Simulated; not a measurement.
# Sb2Na2Dy2O, PBE: a self-consistent calculation at fixed positions

Program: an electronic-structure code (development build), plane waves with its own PAW datasets. The cell is a known structure type with other elements put in, then strained and with its atoms displaced. It was generated, and needn't be a real material.

## Input

Lengths are in Å, energies in eV and positions fractional. Keys for the starting density, mixing and convergence are left out.

```yaml
crystal:
  lattice:
    - [0.01098, 4.441432, 0.018572]
    - [4.445383, 0.01098, -0.009247]
    - [2.246617, 2.18918, -8.87788]
  atoms:
    - { symbol: Sb, position: [0.132712, 0.129322, 0.757835] }
    - { symbol: Sb, position: [0.877536, 0.877082, 0.241528] }
    - { symbol: Na, position: [0.322332, 0.309226, 0.360911] }
    - { symbol: Na, position: [0.693621, 0.679802, 0.637491] }
    - { symbol: Dy, position: [0.494976, 0.988236, 0.000732] }
    - { symbol: Dy, position: [0.993973, 0.493996, 0.001827] }
    - { symbol: O, position: [0.516504, 0.503683, 0.997627] }
kpoints:
  mp_grid: { grid: [4, 4, 2], shift: [0.5, 0.0, 0.0] }
magnetization:
  spin_polarized: false
scf:
  occupations: { method: fermi_dirac }
  lower_state_search: "off"
hamiltonian:
  pseudopotentials: { kind: paw }
  xc: pbe
basis:
  ecutwfc: 420
```

## Result

- Free energy: -37718.7349 eV per cell, -5388.3907 eV per atom (its zero depends on the PAW datasets)
- Energy extrapolated to zero smearing: -37718.0326 eV per cell
- Valence electrons: 94
- k-points at the start of the run: 16
- Spin: not polarised

Electrons near each atom are the smooth valence density's integral over a sphere (radii in Å: Sb 1.40, Na 1.40, Dy 1.40, O 0.95). The spheres may overlap, only waves up to 11 Å⁻¹ are summed, and the values aren't ionic charges.

| Atom | Electrons |
|---|---|
| Sb 1 | 13.23 |
| Sb 2 | 13.25 |
| Na 3 | 8.21 |
| Na 4 | 8.20 |
| Dy 5 | 18.15 |
| Dy 6 | 18.17 |
| O 7 | 5.74 |

Long-wave Fourier components of the smooth valence density, as its integral over the cell times exp(-iG·r), in electrons:

| h k l | d, Å | Re | Im |
|---|---|---|---|
| 0 0 1 | 8.882 | 33.7 | -0.27 |
| 0 0 2 | 4.441 | 11.1 | -0.47 |
| 1 0 0 | 4.317 | 4.74 | 0.44 |
| 0 1 1 | 4.317 | 5.09 | 0.14 |
| 0 1 0 | 4.308 | 4.81 | 0.16 |
| 1 0 1 | 4.300 | 5.21 | 0.24 |
| 1 0 -1 | 3.567 | -5.26 | 0.50 |
| 0 1 2 | 3.562 | -3.95 | 1.49 |
| 0 1 -1 | 3.548 | -5.12 | 1.31 |
| 1 0 2 | 3.539 | -3.67 | 0.05 |
| 1 1 1 | 3.150 | 10.5 | -3.76 |
| 1 -1 0 | 3.134 | 10.4 | -1.19 |
| 1 1 0 | 2.971 | -30.1 | -2.70 |
| 1 1 2 | 2.966 | -26.3 | -2.38 |

This state isn't known to be the ground state.
